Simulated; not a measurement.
# SnHfMg, PBE: a self-consistent calculation at fixed positions

Program: an electronic-structure code (development build), plane waves with its own PAW datasets. The cell is a known structure type with other elements put in, then strained and with its atoms displaced. It was generated, and needn't be a real material.

## Input

Lengths are in Å, energies in eV and positions fractional. Keys for the starting density, mixing and convergence are left out.

```yaml
crystal:
  lattice:
    - [0.004914, 3.222891, 3.227219]
    - [3.229966, 0.002028, 3.230105]
    - [3.232021, 3.227833, -2.8e-05]
  atoms:
    - { symbol: Sn, position: [0.02405, 0.037877, 0.945012] }
    - { symbol: Hf, position: [0.258319, 0.236439, 0.240386] }
    - { symbol: Mg, position: [0.526, 0.443027, 0.523529] }
kpoints:
  mp_grid: { grid: [5, 5, 5], shift: [0.5, 0.0, 0.0] }
magnetization:
  spin_polarized: false
scf:
  occupations: { method: fermi_dirac, width: 0.0579 }
  lower_state_search: "off"
hamiltonian:
  pseudopotentials: { kind: paw }
  xc: pbe
basis:
  ecutwfc: 420
```

## Result

- Free energy: -23667.6580 eV per cell, -7889.2193 eV per atom (its zero depends on the PAW datasets)
- Energy extrapolated to zero smearing: -23667.6479 eV per cell
- Valence electrons: 50
- k-points at the start of the run: 63
- Spin: not polarised

Electrons near each atom are the smooth valence density's integral over a sphere (radii in Å: Sn 1.40, Hf 1.40, Mg 1.40). The spheres may overlap, only waves up to 11 Å⁻¹ are summed, and the values aren't ionic charges.

| Atom | Electrons |
|---|---|
| Sn 1 | 12.59 |
| Hf 2 | 24.20 |
| Mg 3 | 9.22 |

Long-wave Fourier components of the smooth valence density, as its integral over the cell times exp(-iG·r), in electrons:

| h k l | d, Å | Re | Im |
|---|---|---|---|
| 0 0 1 | 3.729 | 2.57 | -15.2 |
| 1 1 1 | 3.729 | 0.04 | 18.7 |
| 0 1 0 | 3.726 | 3.78 | -24.6 |
| 1 0 0 | 3.721 | 0.87 | -19.8 |
| 1 1 0 | 3.229 | -2.97 | -2.52 |
| 0 1 1 | 3.228 | -2.19 | -0.18 |
| 1 0 1 | 3.224 | -2.70 | -0.71 |
| 1 2 1 | 2.284 | 25.4 | 3.22 |
| 1 1 2 | 2.284 | 25.8 | 3.32 |
| 0 1 -1 | 2.283 | 24.5 | -0.04 |
| 1 0 -1 | 2.282 | 25.4 | -4.58 |
| 2 1 1 | 2.280 | 26.1 | -1.34 |
| 1 -1 0 | 2.279 | 25.4 | -4.47 |
| 1 2 2 | 1.948 | 2.26 | -12.5 |

This state isn't known to be the ground state.
